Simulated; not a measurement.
# Sb2F12Na2K4Tl2Ir2, a composed functional +U: a self-consistent calculation at fixed positions

Program: an electronic-structure code (development build), plane waves with its own PAW datasets. The cell is a stack of two films. It was generated, and needn't be a real material.

## Input

Lengths are in Å, energies in eV and positions fractional. Keys for the starting density, mixing and convergence are left out.

```yaml
crystal:
  lattice:
    - [5.653491, -0.146788, 0.168041]
    - [-2.953867, 5.11092, -0.099198]
    - [0.555743, -0.057961, 19.759575]
  atoms:
    - { symbol: Sb, position: [0.580642, 0.309905, 0.024325] }
    - { symbol: Sb, position: [0.900713, 0.952989, 0.273494] }
    - { symbol: F, position: [0.859505, 0.45119, 0.083369] }
    - { symbol: F, position: [0.175538, 0.127166, 0.32822] }
    - { symbol: F, position: [0.04918, 0.256652, 0.224161] }
    - { symbol: F, position: [0.402269, 0.935887, 0.470627] }
    - { symbol: F, position: [0.624382, 0.811913, 0.225712] }
    - { symbol: F, position: [0.945697, 0.472796, 0.478613] }
    - { symbol: F, position: [0.431444, 0.027813, 0.084262] }
    - { symbol: F, position: [0.744608, 0.6729, 0.325564] }
    - { symbol: F, position: [0.424161, 0.43774, 0.083497] }
    - { symbol: F, position: [0.778839, 0.108945, 0.333483] }
    - { symbol: F, position: [0.03744, 0.828919, 0.217793] }
    - { symbol: F, position: [0.365671, 0.480136, 0.474519] }
    - { symbol: Na, position: [0.22967, 0.626808, 0.146734] }
    - { symbol: Na, position: [0.56349, 0.287036, 0.393676] }
    - { symbol: K, position: [0.78919, 0.136439, 0.720634] }
    - { symbol: K, position: [0.134818, 0.810477, 0.961904] }
    - { symbol: K, position: [0.121343, 0.813817, 0.588471] }
    - { symbol: K, position: [0.444824, 0.489925, 0.835075] }
    - { symbol: Tl, position: [0.766634, 0.145394, 0.540812] }
    - { symbol: Tl, position: [0.147654, 0.806956, 0.775499] }
    - { symbol: Ir, position: [0.440526, 0.455329, 0.652238] }
    - { symbol: Ir, position: [0.790442, 0.133033, 0.907749] }
kpoints:
  mp_grid: { grid: [4, 4, 1], shift: [0.0, 0.5, 0.0] }
magnetization:
  spin_polarized: false
scf:
  occupations: { method: fermi_dirac }
  lower_state_search: "off"
hamiltonian:
  pseudopotentials: { kind: paw }
  xc: { exchange: { b88: 0.42, rpw86: 0.58 }, correlation: vwn5 }
  hubbard:
    projectors: all-electron-ortho-atomic
    sites: [{ species: Ir, l: d, u_eff: 1.5 }]
basis:
  ecutwfc: 420
```

## Result

- Free energy: -79704.4233 eV per cell, -3321.0176 eV per atom (its zero depends on the PAW datasets)
- Energy extrapolated to zero smearing: -79704.1976 eV per cell
- Valence electrons: 228
- k-points at the start of the run: 8
- Spin: not polarised

Electrons near each atom are the smooth valence density's integral over a sphere (radii in Å: Sb 1.40, F 0.96, Na 1.40, K 1.40, Tl 1.40, Ir 1.40). The spheres may overlap, only waves up to 11 Å⁻¹ are summed, and the values aren't ionic charges.

| Atom | Electrons |
|---|---|
| Sb 1 | 14.12 |
| Sb 2 | 16.78 |
| F 3 | 6.82 |
| F 4 | 6.88 |
| F 5 | 6.84 |
| F 6 | 6.64 |
| F 7 | 6.96 |
| F 8 | 6.67 |
| F 9 | 6.80 |
| F 10 | 6.88 |
| F 11 | 6.83 |
| F 12 | 6.86 |
| F 13 | 6.96 |
| F 14 | 6.52 |
| Na 15 | 8.29 |
| Na 16 | 8.27 |
| K 17 | 7.87 |
| K 18 | 7.89 |
| K 19 | 7.85 |
| K 20 | 7.86 |
| Tl 21 | 11.26 |
| Tl 22 | 11.20 |
| Ir 23 | 15.56 |
| Ir 24 | 15.73 |

Eigenvalues of the Hubbard occupation matrices (for one spin):

- Ir 23 5d: 0.63 0.67 0.93 0.96 0.96
- Ir 24 5d: 0.78 0.81 0.88 0.90 0.94

Long-wave Fourier components of the smooth valence density, as its integral over the cell times exp(-iG·r), in electrons:

| h k l | d, Å | Re | Im |
|---|---|---|---|
| 0 0 1 | 19.734 | -0.34 | -20.6 |
| 0 0 2 | 9.867 | -1.63 | -2.70 |
| 0 0 3 | 6.578 | 6.71 | 8.39 |
| 0 1 0 | 5.032 | 7.13 | -18.1 |
| 1 -1 0 | 5.031 | -4.87 | -2.23 |
| 1 -1 1 | 4.939 | -8.72 | -25.5 |
| 0 0 4 | 4.934 | 12.4 | -12.0 |
| 0 1 -1 | 4.881 | -5.69 | 11.4 |
| 0 1 1 | 4.872 | 1.60 | -12.9 |
| 1 0 0 | 4.817 | -4.17 | 13.3 |
| 1 -1 -1 | 4.814 | -11.1 | 5.14 |
| 1 0 1 | 4.732 | 8.41 | -12.8 |
| 1 0 -1 | 4.630 | -11.5 | 13.2 |
| 1 -1 2 | 4.582 | -46.6 | -16.6 |

This state isn't known to be the ground state.
